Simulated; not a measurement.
# GdMn12, PBE: a self-consistent calculation at fixed positions

Program: an electronic-structure code (development build), plane waves with its own PAW datasets. The cell is strained, with displaced atoms. It was generated, and needn't be a real material.

## Input

Lengths are in Å, energies in eV and positions fractional. Keys for the starting density, mixing and convergence are left out.

```yaml
crystal:
  lattice:
    - [0.003974, 0.038709, 4.93369]
    - [4.481413, -4.462606, 2.435524]
    - [4.407918, 4.393086, -2.428358]
  atoms:
    - { symbol: Gd, position: [0.997999, 0.005354, 0.009922] }
    - { symbol: Mn, position: [0.000411, 0.368635, 0.377871] }
    - { symbol: Mn, position: [0.362796, 0.642695, 0.368783] }
    - { symbol: Mn, position: [0.99836, 0.631378, 0.63034] }
    - { symbol: Mn, position: [0.644943, 0.353396, 0.635727] }
    - { symbol: Mn, position: [0.503178, 0.793042, 0.782248] }
    - { symbol: Mn, position: [0.276552, 0.224442, 0.778329] }
    - { symbol: Mn, position: [0.502288, 0.2166, 0.216037] }
    - { symbol: Mn, position: [0.729031, 0.768013, 0.224878] }
    - { symbol: Mn, position: [0.495886, 0.992061, 0.504247] }
    - { symbol: Mn, position: [0.499219, 0.507506, 0.00386] }
    - { symbol: Mn, position: [0.00111, 0.00345, 0.500094] }
    - { symbol: Mn, position: [0.002871, 0.491148, 0.999339] }
kpoints:
  mp_grid: { grid: [4, 3, 3], shift: [0.0, 0.0, 0.0] }
magnetization:
  spin_polarized: false
scf:
  occupations: { method: fermi_dirac }
  lower_state_search: "off"
hamiltonian:
  pseudopotentials: { kind: paw }
  xc: pbe
basis:
  ecutwfc: 420
```

## Result

- Free energy: -56106.2216 eV per cell, -4315.8632 eV per atom (its zero depends on the PAW datasets)
- Energy extrapolated to zero smearing: -56105.4256 eV per cell
- Valence electrons: 198
- k-points at the start of the run: 19
- Spin: not polarised

Electrons near each atom are the smooth valence density's integral over a sphere (radii in Å: Gd 1.40, Mn 1.40). The spheres may overlap, only waves up to 11 Å⁻¹ are summed, and the values aren't ionic charges.

| Atom | Electrons |
|---|---|
| Gd 1 | 15.81 |
| Mn 2 | 14.47 |
| Mn 3 | 14.39 |
| Mn 4 | 14.45 |
| Mn 5 | 14.37 |
| Mn 6 | 14.49 |
| Mn 7 | 14.56 |
| Mn 8 | 14.47 |
| Mn 9 | 14.54 |
| Mn 10 | 14.71 |
| Mn 11 | 14.64 |
| Mn 12 | 14.68 |
| Mn 13 | 14.64 |

Long-wave Fourier components of the smooth valence density, as its integral over the cell times exp(-iG·r), in electrons:

| h k l | d, Å | Re | Im |
|---|---|---|---|
| 0 1 0 | 6.336 | -9.51 | -0.57 |
| 0 0 1 | 6.238 | -11.7 | -0.14 |
| 0 1 -1 | 4.446 | -14.6 | -1.84 |
| 0 1 1 | 4.444 | -10.2 | -0.29 |
| 1 0 0 | 4.343 | -5.89 | 0.45 |
| 1 1 0 | 4.317 | -9.42 | -2.81 |
| 1 0 -1 | 4.310 | -8.94 | 0.64 |
| 1 1 -1 | 4.285 | -6.57 | 3.49 |
| 0 2 0 | 3.168 | 7.15 | 0.10 |
| 1 -1 0 | 3.128 | 7.20 | 1.47 |
| 0 0 2 | 3.119 | 11.2 | -2.11 |
| 1 -1 -1 | 3.116 | 14.1 | 3.16 |
| 1 0 1 | 3.107 | 8.28 | -0.45 |
| 1 2 0 | 3.099 | 12.8 | -2.09 |

This state isn't known to be the ground state.
